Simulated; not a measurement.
# Sm2Al4Si4, PBE: a self-consistent calculation at fixed positions

Program: an electronic-structure code (development build), plane waves with its own PAW datasets. The cell is disordered. It was generated, and needn't be a real material.

## Input

Lengths are in Å, energies in eV and positions fractional. Keys for the starting density, mixing and convergence are left out.

```yaml
crystal:
  lattice:
    - [5.107762, 1.684005, 0.475953]
    - [-0.692744, 7.289107, -0.04588]
    - [1.223888, 1.258085, 5.514474]
  atoms:
    - { symbol: Sm, position: [0.823155, 0.189326, 0.869539] }
    - { symbol: Sm, position: [0.448569, 0.045549, 0.458046] }
    - { symbol: Al, position: [0.261193, 0.736973, 0.868661] }
    - { symbol: Al, position: [0.824371, 0.358014, 0.334227] }
    - { symbol: Al, position: [0.92924, 0.846578, 0.627765] }
    - { symbol: Al, position: [0.827504, 0.7125, 0.218908] }
    - { symbol: Si, position: [0.320103, 0.027901, 0.002251] }
    - { symbol: Si, position: [0.304069, 0.426335, 0.136186] }
    - { symbol: Si, position: [0.718993, 0.577293, 0.694739] }
    - { symbol: Si, position: [0.310917, 0.716396, 0.284284] }
kpoints:
  mp_grid: { grid: [4, 3, 4], shift: [0.5, 0.0, 0.0] }
magnetization:
  spin_polarized: false
scf:
  occupations: { method: fermi_dirac }
  lower_state_search: "off"
hamiltonian:
  pseudopotentials: { kind: paw }
  xc: pbe
basis:
  ecutwfc: 420
```

## Result

- Free energy: -21172.5408 eV per cell, -2117.2541 eV per atom (its zero depends on the PAW datasets)
- Energy extrapolated to zero smearing: -21171.7722 eV per cell
- Valence electrons: 60
- k-points at the start of the run: 24
- Spin: not polarised

Electrons near each atom are the smooth valence density's integral over a sphere (radii in Å: Sm 1.40, Al 1.40, Si 1.40). The spheres may overlap, only waves up to 11 Å⁻¹ are summed, and the values aren't ionic charges.

| Atom | Electrons |
|---|---|
| Sm 1 | 13.81 |
| Sm 2 | 13.81 |
| Al 3 | 2.47 |
| Al 4 | 2.05 |
| Al 5 | 2.28 |
| Al 6 | 2.18 |
| Si 7 | 3.28 |
| Si 8 | 3.26 |
| Si 9 | 3.35 |
| Si 10 | 3.45 |

Long-wave Fourier components of the smooth valence density, as the integral over the cell of the density times exp(-iG·r), in electrons:

| h k l | d, Å | Re | Im |
|---|---|---|---|
| 0 1 0 | 7.087 | 14.6 | -9.72 |
| 0 0 1 | 5.375 | -1.22 | 3.17 |
| 1 0 0 | 4.983 | -6.69 | 4.65 |
| 0 1 1 | 4.563 | -0.49 | -3.17 |
| 1 0 1 | 4.440 | 0.42 | 12.4 |
| 1 1 0 | 4.440 | 0.88 | -3.02 |
| 1 1 1 | 4.277 | 19.3 | 10.8 |
| 0 1 -1 | 4.049 | -11.8 | -6.53 |
| 1 -1 0 | 3.789 | -15.7 | -0.45 |
| 0 2 0 | 3.544 | 1.05 | -12.4 |
| 1 -1 1 | 3.399 | -1.53 | 8.61 |
| 1 2 1 | 3.187 | 15.5 | -5.46 |
| 1 0 -1 | 3.178 | 18.6 | -0.16 |
| 1 2 0 | 3.147 | -6.44 | -5.68 |

This state isn't known to be the ground state. Spin polarisation was switched off, and a magnetic state may lie much lower.
